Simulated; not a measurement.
# La2O2I2, PBE: a self-consistent calculation at fixed positions

Program: an electronic-structure code (development build), plane waves with its own PAW datasets. The cell is a slab in vacuum. It was generated, and needn't be a real material.

## Input

Lengths are in Å, energies in eV and positions fractional. Keys for the starting density, mixing and convergence are left out.

```yaml
crystal:
  lattice:
    - [4.206439, 0.0, 0.0]
    - [-0.133408, 9.209528, 0.0]
    - [0.0, 0.0, 18.77278531]
  atoms:
    - { symbol: La, position: [0.459836, 0.185065, 0.46043093] }
    - { symbol: La, position: [0.04061, 0.848243, 0.55130086] }
    - { symbol: O, position: [0.017806, 0.00394, 0.45294637] }
    - { symbol: O, position: [0.463189, 0.979153, 0.56436893] }
    - { symbol: I, position: [0.578016, 0.679199, 0.43563108] }
    - { symbol: I, position: [0.041555, 0.349771, 0.55933299] }
kpoints:
  mp_grid: { grid: [4, 2, 1], shift: [0.0, 0.5, 0.0] }
magnetization:
  spin_polarized: false
scf:
  occupations: { method: fermi_dirac }
hamiltonian:
  pseudopotentials: { kind: paw }
  xc: pbe
basis:
  ecutwfc: 420
efield:
  axis: 3
  dipole_correction: true
```

## Result

- Free energy: -28667.8638 eV per cell, -4777.9773 eV per atom (its zero depends on the PAW datasets)
- Energy extrapolated to zero smearing: -28667.8634 eV per cell
- Valence electrons: 68
- k-points at the start of the run: 4
- Spin: not polarised

Electrons near each atom are the smooth valence density's integral over a sphere (radii in Å: La 1.40, O 0.95, I 1.40). The spheres may overlap, only waves up to 11 Å⁻¹ are summed, and the values aren't ionic charges.

| Atom | Electrons |
|---|---|
| La 1 | 8.09 |
| La 2 | 8.29 |
| O 3 | 5.52 |
| O 4 | 5.58 |
| I 5 | 15.10 |
| I 6 | 15.14 |

Long-wave Fourier components of the smooth valence density, as its integral over the cell times exp(-iG·r), in electrons:

| h k l | d, Å | Re | Im |
|---|---|---|---|
| 0 0 1 | 18.773 | -62.7 | 0.85 |
| 0 0 2 | 9.386 | 48.2 | -1.45 |
| 0 1 0 | 9.210 | 4.91 | 1.33 |
| 0 1 1 | 8.268 | 0.97 | -0.13 |
| 0 1 -1 | 8.268 | -10.7 | -1.58 |
| 0 1 2 | 6.574 | -5.45 | -1.43 |
| 0 1 -2 | 6.574 | 14.9 | 0.66 |
| 0 0 3 | 6.258 | -28.5 | 1.60 |
| 0 1 3 | 5.176 | 7.72 | 2.64 |
| 0 1 -3 | 5.176 | -16.3 | 1.18 |
| 0 0 4 | 4.693 | 8.20 | -1.25 |
| 0 2 0 | 4.605 | -8.26 | 4.90 |
| 0 2 1 | 4.472 | -4.78 | -1.89 |
| 0 2 -1 | 4.472 | 19.9 | -7.14 |

This state isn't known to be the ground state.
